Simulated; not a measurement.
# AgGaLi2, a composed functional: a self-consistent calculation at fixed positions

Program: an electronic-structure code (development build), plane waves with its own PAW datasets. The cell is a known structure type with other elements put in, then strained and with its atoms displaced. It was generated, and needn't be a real material.

## Input

Lengths are in Å, energies in eV and positions fractional. Keys for the starting density, mixing and convergence are left out.

```yaml
crystal:
  lattice:
    - [0.00556, 3.15288, 3.147911]
    - [3.067211, 0.054371, 3.0991]
    - [3.133714, 3.170572, -0.012131]
  atoms:
    - { symbol: Ag, position: [0.806123, 0.741421, 0.704316] }
    - { symbol: Ga, position: [0.019935, 0.0086, 0.000237] }
    - { symbol: Li, position: [0.285443, 0.304884, 0.185719] }
    - { symbol: Li, position: [0.468614, 0.43332, 0.577365] }
kpoints:
  mp_grid: { grid: [5, 5, 5], shift: [0.0, 0.0, 0.0] }
magnetization:
  spin_polarized: false
scf:
  occupations: { method: fermi_dirac }
  lower_state_search: "off"
hamiltonian:
  pseudopotentials: { kind: paw }
  xc: { exchange: { b88: 0.53, pbe: 0.47 }, correlation: pbe }
basis:
  ecutwfc: 420
```

## Result

- Free energy: -11798.7970 eV per cell, -2949.6992 eV per atom (its zero depends on the PAW datasets)
- Energy extrapolated to zero smearing: -11798.7741 eV per cell
- Valence electrons: 38
- k-points at the start of the run: 63
- Spin: not polarised

Electrons near each atom are the smooth valence density's integral over a sphere (radii in Å: Ag 1.40, Ga 1.40, Li 1.40). The spheres may overlap, only waves up to 11 Å⁻¹ are summed, and the values aren't ionic charges.

| Atom | Electrons |
|---|---|
| Ag 1 | 18.19 |
| Ga 2 | 12.07 |
| Li 3 | 2.84 |
| Li 4 | 2.96 |

Long-wave Fourier components of the smooth valence density, as the integral over the cell of the density times exp(-iG·r), in electrons:

| h k l | d, Å | Re | Im |
|---|---|---|---|
| 0 0 1 | 3.640 | 4.94 | 12.7 |
| 1 1 1 | 3.621 | 7.94 | -14.2 |
| 1 0 0 | 3.612 | 12.3 | 9.64 |
| 0 1 0 | 3.538 | 6.53 | 10.7 |
| 1 0 1 | 3.134 | -3.80 | -1.21 |
| 1 1 0 | 3.129 | -3.33 | 4.31 |
| 0 1 1 | 3.097 | -2.92 | -5.07 |
| 1 1 2 | 2.229 | 19.5 | 1.05 |
| 2 1 1 | 2.228 | 18.9 | -5.74 |
| 1 0 -1 | 2.223 | 17.5 | -6.52 |
| 0 1 -1 | 2.201 | 18.6 | -2.38 |
| 1 2 1 | 2.179 | 19.1 | -1.27 |
| 1 -1 0 | 2.177 | 18.8 | -4.33 |
| 2 1 2 | 1.902 | 5.51 | 4.46 |

This state isn't known to be the ground state.
